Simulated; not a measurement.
# Tl2Ba3Cl2F5, r2SCAN: a self-consistent calculation at fixed positions

Program: an electronic-structure code (development build), plane waves with its own PAW datasets. The cell is a known structure type with other elements put in, at an estimated volume. It was generated, and needn't be a real material.

## Input

Lengths are in Å, energies in eV and positions fractional. Keys for the starting density, mixing and convergence are left out.

```yaml
crystal:
  lattice:
    - [0.0, 4.429836, 0.0]
    - [4.429836, 0.0, 0.0]
    - [2.214918, 2.214918, -12.916577]
  atoms:
    - { symbol: Tl, position: [0.5828, 0.5828, 0.8344] }
    - { symbol: Tl, position: [0.4172, 0.4172, 0.1656] }
    - { symbol: Ba, position: [0.0, 0.0, 0.0] }
    - { symbol: Ba, position: [0.1643, 0.1643, 0.6714] }
    - { symbol: Ba, position: [0.8357, 0.8357, 0.3286] }
    - { symbol: Cl, position: [0.7095, 0.7095, 0.581] }
    - { symbol: Cl, position: [0.2905, 0.2905, 0.419] }
    - { symbol: F, position: [0.5, 0.5, 0.0] }
    - { symbol: F, position: [0.5907, 0.0907, 0.8186] }
    - { symbol: F, position: [0.0907, 0.5907, 0.8186] }
    - { symbol: F, position: [0.4093, 0.9093, 0.1814] }
    - { symbol: F, position: [0.9093, 0.4093, 0.1814] }
kpoints:
  mp_grid: { grid: [4, 4, 2], shift: [0.5, 0.5, 0.0] }
magnetization:
  spin_polarized: false
scf:
  occupations: { method: fermi_dirac, width: 0.0135 }
  lower_state_search: "off"
hamiltonian:
  pseudopotentials: { kind: paw }
  xc: r2scan
basis:
  ecutwfc: 500
```

## Result

- Free energy: -47039.0058 eV per cell, -3919.9171 eV per atom (its zero depends on the PAW datasets)
- Energy extrapolated to zero smearing: -47039.0032 eV per cell
- Valence electrons: 105
- k-points at the start of the run: 12
- Spin: not polarised

Electrons near each atom are the smooth valence density's integral over a sphere (radii in Å: Tl 1.40, Ba 1.40, Cl 1.28, F 0.96). The spheres may overlap, only waves up to 11 Å⁻¹ are summed, and the values aren't ionic charges.

| Atom | Electrons |
|---|---|
| Tl 1 | 11.60 |
| Tl 2 | 11.60 |
| Ba 3 | 7.36 |
| Ba 4 | 7.31 |
| Ba 5 | 7.31 |
| Cl 6 | 6.23 |
| Cl 7 | 6.23 |
| F 8 | 6.78 |
| F 9 | 6.77 |
| F 10 | 6.77 |
| F 11 | 6.77 |
| F 12 | 6.77 |

Long-wave Fourier components of the smooth valence density, as its integral over the cell times exp(-iG·r), in electrons:

| h k l | d, Å | Re | Im |
|---|---|---|---|
| 0 0 1 | 12.917 | 19.8 | 0.00 |
| 0 0 2 | 6.458 | -16.0 | 0.00 |
| 0 1 0 | 4.366 | -13.9 | 0.00 |
| 0 1 1 | 4.366 | -13.9 | 0.00 |
| 1 0 0 | 4.366 | -13.9 | 0.00 |
| 1 0 1 | 4.366 | -13.9 | 0.00 |
| 0 0 3 | 4.306 | -20.4 | 0.00 |
| 0 1 2 | 3.939 | -4.64 | 0.00 |
| 0 1 -1 | 3.939 | -4.64 | 0.00 |
| 1 0 2 | 3.939 | -4.64 | 0.00 |
| 1 0 -1 | 3.939 | -4.64 | 0.00 |
| 0 1 3 | 3.363 | 7.50 | 0.00 |
| 0 1 -2 | 3.363 | 7.50 | 0.00 |
| 1 0 3 | 3.363 | 7.50 | 0.00 |

This state isn't known to be the ground state.
